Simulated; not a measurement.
# MgK2H4, PBE: a self-consistent calculation at fixed positions

Program: an electronic-structure code (development build), plane waves with its own PAW datasets. The cell is strained, with displaced atoms. It was generated, and needn't be a real material.

## Input

Lengths are in Å, energies in eV and positions fractional. Keys for the starting density, mixing and convergence are left out.

```yaml
crystal:
  lattice:
    - [0.028154, 4.06885, 0.015543]
    - [4.039726, 0.028154, 0.000711]
    - [2.032743, 2.022331, -6.892638]
  atoms:
    - { symbol: Mg, position: [0.991471, 0.962353, 0.009023] }
    - { symbol: K, position: [0.355116, 0.40194, 0.294808] }
    - { symbol: K, position: [0.632085, 0.608987, 0.695703] }
    - { symbol: H, position: [0.214785, 0.239161, 0.687679] }
    - { symbol: H, position: [0.84145, 0.834225, 0.281305] }
    - { symbol: H, position: [0.509389, 0.995838, 0.973997] }
    - { symbol: H, position: [0.979897, 0.501622, 0.993391] }
kpoints:
  mp_grid: { grid: [5, 5, 3], shift: [0.5, 0.0, 0.5] }
magnetization:
  spin_polarized: false
scf:
  occupations: { method: fermi_dirac }
  lower_state_search: "off"
hamiltonian:
  pseudopotentials: { kind: paw }
  xc: pbe
basis:
  ecutwfc: 420
```

## Result

- Free energy: -5064.2439 eV per cell, -723.4634 eV per atom (its zero depends on the PAW datasets)
- Energy extrapolated to zero smearing: -5064.2439 eV per cell
- Valence electrons: 32
- k-points at the start of the run: 38
- Spin: not polarised

Electrons near each atom are the smooth valence density's integral over a sphere (radii in Å: Mg 1.40, K 1.40, H 0.66). The spheres may overlap, only waves up to 11 Å⁻¹ are summed, and the values aren't ionic charges.

| Atom | Electrons |
|---|---|
| Mg 1 | 8.98 |
| K 2 | 7.86 |
| K 3 | 7.87 |
| H 4 | 0.63 |
| H 5 | 0.65 |
| H 6 | 0.65 |
| H 7 | 0.66 |

Long-wave Fourier components of the smooth valence density, as its integral over the cell times exp(-iG·r), in electrons:

| h k l | d, Å | Re | Im |
|---|---|---|---|
| 0 0 1 | 6.901 | 5.79 | -0.46 |
| 1 0 0 | 3.910 | 0.62 | 0.14 |
| 1 0 1 | 3.894 | 2.81 | -0.52 |
| 0 1 0 | 3.877 | -1.62 | 2.08 |
| 0 1 1 | 3.877 | 5.18 | 1.38 |
| 0 0 2 | 3.450 | -1.58 | -1.41 |
| 1 0 -1 | 3.059 | 15.0 | 1.61 |
| 1 0 2 | 3.036 | 15.5 | 0.45 |
| 0 1 -1 | 3.036 | 13.6 | 2.02 |
| 0 1 2 | 3.035 | 15.9 | 1.38 |
| 1 1 1 | 2.887 | 15.7 | 1.31 |
| 1 -1 0 | 2.847 | 16.2 | -0.53 |
| 1 1 0 | 2.668 | 4.31 | 2.32 |
| 1 1 2 | 2.658 | -0.04 | 0.41 |

This state isn't known to be the ground state.
